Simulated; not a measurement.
# V2F2BrCl, PBE: a self-consistent calculation at fixed positions

Program: an electronic-structure code (development build), plane waves with its own PAW datasets. The cell is a crystal's, with a point defect. It was generated, and needn't be a real material.

## Input

Lengths are in Å, energies in eV and positions fractional. Keys for the starting density, mixing and convergence are left out.

```yaml
crystal:
  lattice:
    - [3.652996, -0.018987, -0.041961]
    - [-0.017, 3.325387, 0.048817]
    - [-0.093647, 0.121681, 7.882808]
  atoms:
    - { symbol: V, position: [0.262129, 0.240448, 0.101587] }
    - { symbol: V, position: [0.751634, 0.75403, 0.897259] }
    - { symbol: F, position: [0.233536, 0.762583, 0.956233] }
    - { symbol: F, position: [0.774482, 0.287039, 0.029099] }
    - { symbol: Br, position: [0.216684, 0.765179, 0.347057] }
    - { symbol: Cl, position: [0.750713, 0.259993, 0.673374] }
kpoints:
  mp_grid: { grid: [5, 5, 3], shift: [0.5, 0.5, 0.0] }
magnetization:
  spin_polarized: false
scf:
  occupations: { method: fermi_dirac }
  lower_state_search: "off"
hamiltonian:
  pseudopotentials: { kind: paw }
  xc: pbe
basis:
  ecutwfc: 420
```

## Result

- Free energy: -11303.3416 eV per cell, -1883.8903 eV per atom (its zero depends on the PAW datasets)
- Energy extrapolated to zero smearing: -11303.2059 eV per cell
- Valence electrons: 54
- k-points at the start of the run: 38
- Spin: not polarised

Electrons near each atom are the smooth valence density's integral over a sphere (radii in Å: V 1.40, F 0.96, Br 1.40, Cl 1.28). The spheres may overlap, only waves up to 11 Å⁻¹ are summed, and the values aren't ionic charges.

| Atom | Electrons |
|---|---|
| V 1 | 12.85 |
| V 2 | 13.22 |
| F 3 | 6.91 |
| F 4 | 6.93 |
| Br 5 | 6.12 |
| Cl 6 | 6.25 |

Long-wave Fourier components of the smooth valence density, as its integral over the cell times exp(-iG·r), in electrons:

| h k l | d, Å | Re | Im |
|---|---|---|---|
| 0 0 1 | 7.879 | 25.7 | 1.22 |
| 0 0 2 | 3.939 | 11.9 | 1.09 |
| 1 0 0 | 3.652 | 1.68 | 0.63 |
| 1 0 -1 | 3.343 | 15.1 | 0.21 |
| 0 1 0 | 3.324 | 0.01 | -0.45 |
| 1 0 1 | 3.285 | -13.8 | 0.00 |
| 0 1 1 | 3.096 | -7.16 | -0.30 |
| 0 1 -1 | 3.030 | 6.60 | 0.27 |
| 1 0 -2 | 2.710 | 6.83 | -1.69 |
| 1 0 2 | 2.648 | -5.22 | 0.42 |
| 0 0 3 | 2.626 | 7.34 | 0.11 |
| 0 1 2 | 2.579 | -23.2 | 1.15 |
| 0 1 -2 | 2.504 | 21.4 | -0.18 |
| 1 -1 0 | 2.470 | 0.74 | -2.82 |

This state isn't known to be the ground state.
